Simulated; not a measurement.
# F8Zn2Sr2, PBE: a self-consistent calculation at fixed positions

Program: an electronic-structure code (development build), plane waves with its own PAW datasets. The cell is strained, with displaced atoms. It was generated, and needn't be a real material.

## Input

Lengths are in Å, energies in eV and positions fractional. Keys for the starting density, mixing and convergence are left out.

```yaml
crystal:
  lattice:
    - [-0.000577, 5.46369, 0.023549]
    - [5.394405, -0.000577, 0.070165]
    - [2.621848, 2.706363, -5.660209]
  atoms:
    - { symbol: F, position: [0.22549, 0.307643, 0.847969] }
    - { symbol: F, position: [0.089072, 0.181735, 0.333667] }
    - { symbol: F, position: [0.950104, 0.852264, 0.838515] }
    - { symbol: F, position: [0.59326, 0.489443, 0.330891] }
    - { symbol: F, position: [0.506227, 0.922214, 0.682707] }
    - { symbol: F, position: [0.676422, 0.060809, 0.158084] }
    - { symbol: F, position: [0.812038, 0.404952, 0.665503] }
    - { symbol: F, position: [0.155877, 0.783588, 0.157601] }
    - { symbol: Zn, position: [0.005046, 0.010686, 0.999027] }
    - { symbol: Zn, position: [0.734398, 0.248143, 0.51432] }
    - { symbol: Sr, position: [0.491553, 0.494351, 0.992514] }
    - { symbol: Sr, position: [0.257628, 0.753941, 0.509137] }
kpoints:
  mp_grid: { grid: [4, 4, 3], shift: [0.0, 0.0, 0.5] }
magnetization:
  spin_polarized: false
scf:
  occupations: { method: cold, width: 0.2603 }
  lower_state_search: "off"
hamiltonian:
  pseudopotentials: { kind: paw }
  xc: pbe
basis:
  ecutwfc: 420
```

## Result

- Free energy: -20206.1942 eV per cell, -1683.8495 eV per atom (its zero depends on the PAW datasets)
- Energy extrapolated to zero smearing: -20206.1942 eV per cell
- Valence electrons: 100
- k-points at the start of the run: 26
- Spin: not polarised

Electrons near each atom are the smooth valence density's integral over a sphere (radii in Å: F 0.96, Zn 1.40, Sr 1.40). The spheres may overlap, only waves up to 11 Å⁻¹ are summed, and the values aren't ionic charges.

| Atom | Electrons |
|---|---|
| F 1 | 6.83 |
| F 2 | 6.73 |
| F 3 | 6.81 |
| F 4 | 6.75 |
| F 5 | 6.76 |
| F 6 | 6.78 |
| F 7 | 6.81 |
| F 8 | 6.79 |
| Zn 9 | 13.77 |
| Zn 10 | 12.65 |
| Sr 11 | 8.04 |
| Sr 12 | 8.02 |

Long-wave Fourier components of the smooth valence density, as the integral over the cell of the density times exp(-iG·r), in electrons:

| h k l | d, Å | Re | Im |
|---|---|---|---|
| 0 0 1 | 5.705 | 2.06 | 1.90 |
| 1 0 0 | 4.945 | 5.78 | 4.74 |
| 0 1 0 | 4.926 | 8.97 | -7.89 |
| 1 0 1 | 4.911 | 8.11 | -8.03 |
| 0 1 1 | 4.827 | 8.97 | 6.27 |
| 1 -1 0 | 3.839 | 1.15 | -1.73 |
| 1 1 1 | 3.837 | 0.59 | 2.12 |
| 1 1 0 | 3.221 | 28.7 | -1.98 |
| 1 -1 1 | 3.204 | 28.0 | -1.29 |
| 1 -1 -1 | 3.167 | 27.6 | 3.76 |
| 1 1 2 | 3.148 | 28.3 | -0.32 |
| 0 1 -1 | 3.147 | 10.1 | 8.28 |
| 1 0 -1 | 3.135 | 11.2 | -10.1 |
| 1 0 2 | 3.109 | 12.2 | 8.42 |

This state isn't known to be the ground state.
